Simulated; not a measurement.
# Lu2Si2Mg, a composed functional: a self-consistent calculation at fixed positions

Program: an electronic-structure code (development build), plane waves with its own PAW datasets. The cell is a known structure type with other elements put in, at an estimated volume. It was generated, and needn't be a real material.

## Input

Lengths are in Å, energies in eV and positions fractional. Keys for the starting density, mixing and convergence are left out.

```yaml
crystal:
  lattice:
    - [0.0, 0.0, 4.03324]
    - [4.241908, -2.853812, 2.01662]
    - [4.241908, 2.853812, -2.01662]
  atoms:
    - { symbol: Lu, position: [0.5, 0.71113, 0.71113] }
    - { symbol: Lu, position: [0.5, 0.28887, 0.28887] }
    - { symbol: Si, position: [0.7893, 0.7107, 0.2893] }
    - { symbol: Si, position: [0.2107, 0.2893, 0.7107] }
    - { symbol: Mg, position: [0.0, 0.0, 0.0] }
kpoints:
  mp_grid: { grid: [3, 2, 2], shift: [0, 0, 0] }
magnetization:
  spin_polarized: false
scf:
  occupations: { method: methfessel_paxton, width: 0.0943 }
hamiltonian:
  pseudopotentials: { kind: paw }
  xc:
    exchange: pbe
    correlation: pbe
    exx: { coeff: 0.188, omega: 0.11 }
basis:
  ecutwfc: 420
```

## Result

The hybrid ran on the mesh above. Its free energy and density were then corrected to a 6×4×4 mesh, by adding the change that a PBE run showed between the two meshes.

- Free energy: -32663.7916 eV per cell, -6532.7583 eV per atom (its zero depends on the PAW datasets)
- Valence electrons: 68
- k-points at the start of the run: 6
- Spin: not polarised

Electrons near each atom are the smooth valence density's integral over a sphere (radii in Å: Lu 1.40, Si 1.40, Mg 1.40). The spheres may overlap, only waves up to 11 Å⁻¹ are summed, and the values aren't ionic charges.

| Atom | Electrons |
|---|---|
| Lu 1 | 22.89 |
| Lu 2 | 22.89 |
| Si 3 | 3.53 |
| Si 4 | 3.53 |
| Mg 5 | 9.24 |

Long-wave Fourier components of the smooth valence density, as its integral over the cell times exp(-iG·r), in electrons:

| h k l | d, Å | Re | Im |
|---|---|---|---|
| 0 0 1 | 4.736 | -2.94 | 0.00 |
| 0 1 0 | 4.736 | -2.94 | 0.00 |
| 0 1 1 | 4.242 | -23.2 | 0.00 |
| 1 0 -1 | 3.643 | 13.4 | 0.00 |
| 1 1 0 | 3.643 | 13.4 | 0.00 |
| 1 0 0 | 3.294 | -28.0 | 0.00 |
| 1 1 -1 | 3.294 | -28.0 | 0.00 |
| 0 1 -1 | 2.854 | 38.4 | 0.00 |
| 1 0 -2 | 2.602 | 34.6 | 0.00 |
| 1 1 1 | 2.602 | 34.6 | 0.00 |
| 1 2 0 | 2.602 | 34.6 | 0.00 |
| 1 -1 -1 | 2.602 | 34.6 | 0.00 |
| 0 1 2 | 2.534 | 26.9 | 0.00 |
| 0 2 1 | 2.534 | 26.9 | 0.00 |

This state isn't known to be the ground state.
